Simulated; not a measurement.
# Yb2Sr2Cu2S6, a composed functional +U: a self-consistent calculation at fixed positions

Program: an electronic-structure code (development build), plane waves with its own PAW datasets. The cell is a known structure type with other elements put in, at an estimated volume. It was generated, and needn't be a real material.

## Input

Lengths are in Å, energies in eV and positions fractional. Keys for the starting density, mixing and convergence are left out.

```yaml
crystal:
  lattice:
    - [3.888432, 0.0, 0.0]
    - [1.944216, -6.43777, 0.0]
    - [0.0, 0.0, -9.962675]
  atoms:
    - { symbol: Yb, position: [0.0, 0.0, 0.0] }
    - { symbol: Yb, position: [0.0, 0.0, 0.5] }
    - { symbol: Sr, position: [0.74784, 0.50432, 0.75] }
    - { symbol: Sr, position: [0.25216, 0.49568, 0.25] }
    - { symbol: Cu, position: [0.47066, 0.05868, 0.75] }
    - { symbol: Cu, position: [0.52934, 0.94132, 0.25] }
    - { symbol: S, position: [0.36458, 0.27084, 0.9363] }
    - { symbol: S, position: [0.63542, 0.72916, 0.4363] }
    - { symbol: S, position: [0.63542, 0.72916, 0.0637] }
    - { symbol: S, position: [0.36458, 0.27084, 0.5637] }
    - { symbol: S, position: [0.0758, 0.8484, 0.75] }
    - { symbol: S, position: [0.9242, 0.1516, 0.25] }
kpoints:
  mp_grid: { grid: [5, 3, 2], shift: [0.0, 0.5, 0.5] }
magnetization:
  spin_polarized: false
scf:
  occupations: { method: fermi_dirac, width: 0.0383 }
hamiltonian:
  pseudopotentials: { kind: paw }
  xc: { exchange: r2scan, correlation: pbesol }
  hubbard:
    projectors: all-electron-ortho-atomic
    sites:
      - { species: Cu, l: d, u_eff: 4.78 }
      - { species: Yb, l: f, u_eff: 6.33 }
basis:
  ecutwfc: 500
```

## Result

- Free energy: -53500.6596 eV per cell, -4458.3883 eV per atom (its zero depends on the PAW datasets)
- Energy extrapolated to zero smearing: -53500.6405 eV per cell
- Valence electrons: 142
- k-points at the start of the run: 8
- Spin: not polarised

Electrons near each atom are the smooth valence density's integral over a sphere (radii in Å: Yb 1.40, Sr 1.40, Cu 1.40, S 1.32). The spheres may overlap, only waves up to 11 Å⁻¹ are summed, and the values aren't ionic charges.

| Atom | Electrons |
|---|---|
| Yb 1 | 22.22 |
| Yb 2 | 22.22 |
| Sr 3 | 7.99 |
| Sr 4 | 7.99 |
| Cu 5 | 18.82 |
| Cu 6 | 18.82 |
| S 7 | 5.45 |
| S 8 | 5.45 |
| S 9 | 5.45 |
| S 10 | 5.45 |
| S 11 | 5.53 |
| S 12 | 5.53 |

Eigenvalues of the Hubbard occupation matrices (for one spin):

- Yb 1 4f: 0.88 0.97 0.99 1.00 1.00 1.00 1.00
- Yb 2 4f: 0.88 0.97 0.99 1.00 1.00 1.00 1.00
- Cu 5 3d: 0.96 0.98 0.98 0.99 0.99
- Cu 6 3d: 0.96 0.98 0.98 0.99 0.99

Long-wave Fourier components of the smooth valence density, as its integral over the cell times exp(-iG·r), in electrons:

| h k l | d, Å | Re | Im |
|---|---|---|---|
| 0 1 0 | 6.438 | 63.6 | 0.00 |
| 0 1 1 | 5.407 | 11.7 | 0.00 |
| 0 1 -1 | 5.407 | -11.7 | 0.00 |
| 0 0 2 | 4.981 | -3.76 | 0.00 |
| 0 1 2 | 3.940 | 13.8 | 0.00 |
| 0 1 -2 | 3.940 | 13.8 | 0.00 |
| 1 0 0 | 3.722 | 2.29 | 0.00 |
| 1 1 0 | 3.722 | 2.28 | 0.00 |
| 1 0 1 | 3.487 | 1.95 | 0.00 |
| 1 0 -1 | 3.487 | -1.95 | 0.00 |
| 1 1 1 | 3.487 | -1.96 | 0.00 |
| 1 1 -1 | 3.487 | 1.96 | 0.00 |
| 0 2 0 | 3.219 | 52.9 | 0.00 |
| 0 2 1 | 3.063 | 13.9 | 0.00 |

This state isn't known to be the ground state.
